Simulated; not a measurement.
# F4Cu4O3SeH4, PBE: a self-consistent calculation at fixed positions

Program: an electronic-structure code (development build), plane waves with its own PAW datasets. The cell is a crystal's, with a point defect. It was generated, and needn't be a real material.

## Input

Lengths are in Å, energies in eV and positions fractional. Keys for the starting density, mixing and convergence are left out.

```yaml
crystal:
  lattice:
    - [5.612689, 0.230701, 0.053541]
    - [0.277486, 6.614516, 0.032406]
    - [-2.043292, -0.062171, 4.825624]
  atoms:
    - { symbol: F, position: [0.404141, 0.384292, 0.763083] }
    - { symbol: F, position: [0.137982, 0.878766, 0.264285] }
    - { symbol: F, position: [0.623237, 0.609896, 0.254187] }
    - { symbol: F, position: [0.866393, 0.119178, 0.728423] }
    - { symbol: Cu, position: [0.250388, 0.113265, 0.98458] }
    - { symbol: Cu, position: [0.251054, 0.606394, 0.020858] }
    - { symbol: Cu, position: [0.753228, 0.878463, 0.026955] }
    - { symbol: Cu, position: [0.778658, 0.37472, 0.013923] }
    - { symbol: O, position: [0.184533, 0.349814, 0.195348] }
    - { symbol: Se, position: [0.337533, 0.865504, 0.821037] }
    - { symbol: O, position: [0.838652, 0.638811, 0.819417] }
    - { symbol: O, position: [0.638428, 0.134439, 0.167775] }
    - { symbol: H, position: [0.196642, 0.362175, 0.367508] }
    - { symbol: H, position: [0.292925, 0.879124, 0.624873] }
    - { symbol: H, position: [0.78904, 0.636297, 0.625498] }
    - { symbol: H, position: [0.718854, 0.125124, 0.382765] }
kpoints:
  mp_grid: { grid: [4, 3, 4], shift: [0.0, 0.5, 0.5] }
magnetization:
  spin_polarized: false
scf:
  occupations: { method: fermi_dirac }
  lower_state_search: "off"
hamiltonian:
  pseudopotentials: { kind: paw }
  xc: pbe
basis:
  ecutwfc: 420
```

## Result

- Free energy: -36955.9350 eV per cell, -2309.7459 eV per atom (its zero depends on the PAW datasets)
- Energy extrapolated to zero smearing: -36955.7969 eV per cell
- Valence electrons: 142
- k-points at the start of the run: 24
- Spin: not polarised

Electrons near each atom are the smooth valence density's integral over a sphere (radii in Å: F 0.96, Cu 1.40, O 0.95, Se 1.40, H 0.66). The spheres may overlap, only waves up to 11 Å⁻¹ are summed, and the values aren't ionic charges.

| Atom | Electrons |
|---|---|
| F 1 | 6.66 |
| F 2 | 6.67 |
| F 3 | 6.67 |
| F 4 | 6.65 |
| Cu 5 | 19.20 |
| Cu 6 | 18.66 |
| Cu 7 | 18.79 |
| Cu 8 | 18.37 |
| O 9 | 5.92 |
| Se 10 | 16.41 |
| O 11 | 5.81 |
| O 12 | 5.76 |
| H 13 | 1.30 |
| H 14 | 1.85 |
| H 15 | 1.10 |
| H 16 | 0.87 |

Long-wave Fourier components of the smooth valence density, as its integral over the cell times exp(-iG·r), in electrons:

| h k l | d, Å | Re | Im |
|---|---|---|---|
| 0 1 0 | 6.597 | 5.94 | 5.37 |
| 1 0 0 | 5.177 | -3.90 | -7.53 |
| 0 0 1 | 4.845 | 76.2 | 2.48 |
| 1 0 -1 | 4.492 | -8.09 | 0.09 |
| 1 1 0 | 4.241 | 6.17 | -8.25 |
| 1 -1 0 | 3.923 | -3.32 | -1.10 |
| 0 1 1 | 3.921 | 0.21 | 7.83 |
| 0 1 -1 | 3.889 | 2.35 | -5.24 |
| 1 1 -1 | 3.824 | -13.2 | -5.30 |
| 1 -1 -1 | 3.611 | -10.5 | 6.58 |
| 0 2 0 | 3.299 | 4.44 | 7.43 |
| 1 0 1 | 3.011 | 5.37 | -6.03 |
| 1 2 0 | 2.889 | -20.4 | -4.35 |
| 1 1 1 | 2.795 | 2.36 | -0.70 |

This state isn't known to be the ground state.
